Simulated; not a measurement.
# Pd4Y4Sn4, r2SCAN: a self-consistent calculation at fixed positions

Program: an electronic-structure code (development build), plane waves with its own PAW datasets. The cell is a known structure type with other elements put in, at an estimated volume. It was generated, and needn't be a real material.

## Input

Lengths are in Å, energies in eV and positions fractional. Keys for the starting density, mixing and convergence are left out.

```yaml
crystal:
  lattice:
    - [7.153402, 0.0, 0.0]
    - [0.0, 4.588051, 0.0]
    - [0.0, 0.0, 7.894925]
  atoms:
    - { symbol: Pd, position: [0.199, 0.25, 0.09] }
    - { symbol: Pd, position: [0.301, 0.75, 0.59] }
    - { symbol: Pd, position: [0.699, 0.25, 0.41] }
    - { symbol: Pd, position: [0.801, 0.75, 0.91] }
    - { symbol: "Y", position: [0.0, 0.25, 0.7] }
    - { symbol: "Y", position: [0.5, 0.75, 0.2] }
    - { symbol: "Y", position: [0.5, 0.25, 0.8] }
    - { symbol: "Y", position: [0.0, 0.75, 0.3] }
    - { symbol: Sn, position: [0.301, 0.25, 0.41] }
    - { symbol: Sn, position: [0.199, 0.75, 0.91] }
    - { symbol: Sn, position: [0.801, 0.25, 0.09] }
    - { symbol: Sn, position: [0.699, 0.75, 0.59] }
kpoints:
  mp_grid: { grid: [3, 4, 3], shift: [0.0, 0.5, 0.5] }
magnetization:
  spin_polarized: false
scf:
  occupations: { method: fermi_dirac, width: 0.0507 }
  lower_state_search: "off"
hamiltonian:
  pseudopotentials: { kind: paw }
  xc: r2scan
basis:
  ecutwfc: 500
```

## Result

- Free energy: -67548.2844 eV per cell, -5629.0237 eV per atom (its zero depends on the PAW datasets)
- Energy extrapolated to zero smearing: -67548.2651 eV per cell
- Valence electrons: 172
- k-points at the start of the run: 8
- Spin: not polarised

Electrons near each atom are the smooth valence density's integral over a sphere (radii in Å: Pd 1.40, Y 1.40, Sn 1.40). The spheres may overlap, only waves up to 11 Å⁻¹ are summed, and the values aren't ionic charges.

| Atom | Electrons |
|---|---|
| Pd 1 | 17.45 |
| Pd 2 | 17.45 |
| Pd 3 | 17.45 |
| Pd 4 | 17.45 |
| Y 5 | 8.80 |
| Y 6 | 8.80 |
| Y 7 | 8.80 |
| Y 8 | 8.80 |
| Sn 9 | 12.49 |
| Sn 10 | 12.49 |
| Sn 11 | 12.49 |
| Sn 12 | 12.49 |

Long-wave Fourier components of the smooth valence density, as its integral over the cell times exp(-iG·r), in electrons:

| h k l | d, Å | Re | Im |
|---|---|---|---|
| 1 0 1 | 5.301 | 18.5 | 0.00 |
| 1 0 -1 | 5.301 | 18.5 | 0.00 |
| 0 1 1 | 3.967 | -25.5 | 0.00 |
| 0 1 -1 | 3.967 | 25.5 | 0.00 |
| 0 0 2 | 3.947 | 18.7 | 0.00 |
| 2 0 0 | 3.577 | -47.6 | 0.00 |
| 1 1 1 | 3.469 | -12.1 | 0.00 |
| 1 1 -1 | 3.469 | -12.1 | 0.00 |
| 1 -1 1 | 3.469 | 12.1 | 0.00 |
| 1 -1 -1 | 3.469 | 12.1 | 0.00 |
| 1 0 2 | 3.456 | -13.0 | 0.00 |
| 1 0 -2 | 3.456 | 13.0 | 0.00 |
| 2 0 1 | 3.258 | -4.66 | 0.00 |
| 2 0 -1 | 3.258 | 4.66 | 0.00 |

This state isn't known to be the ground state.
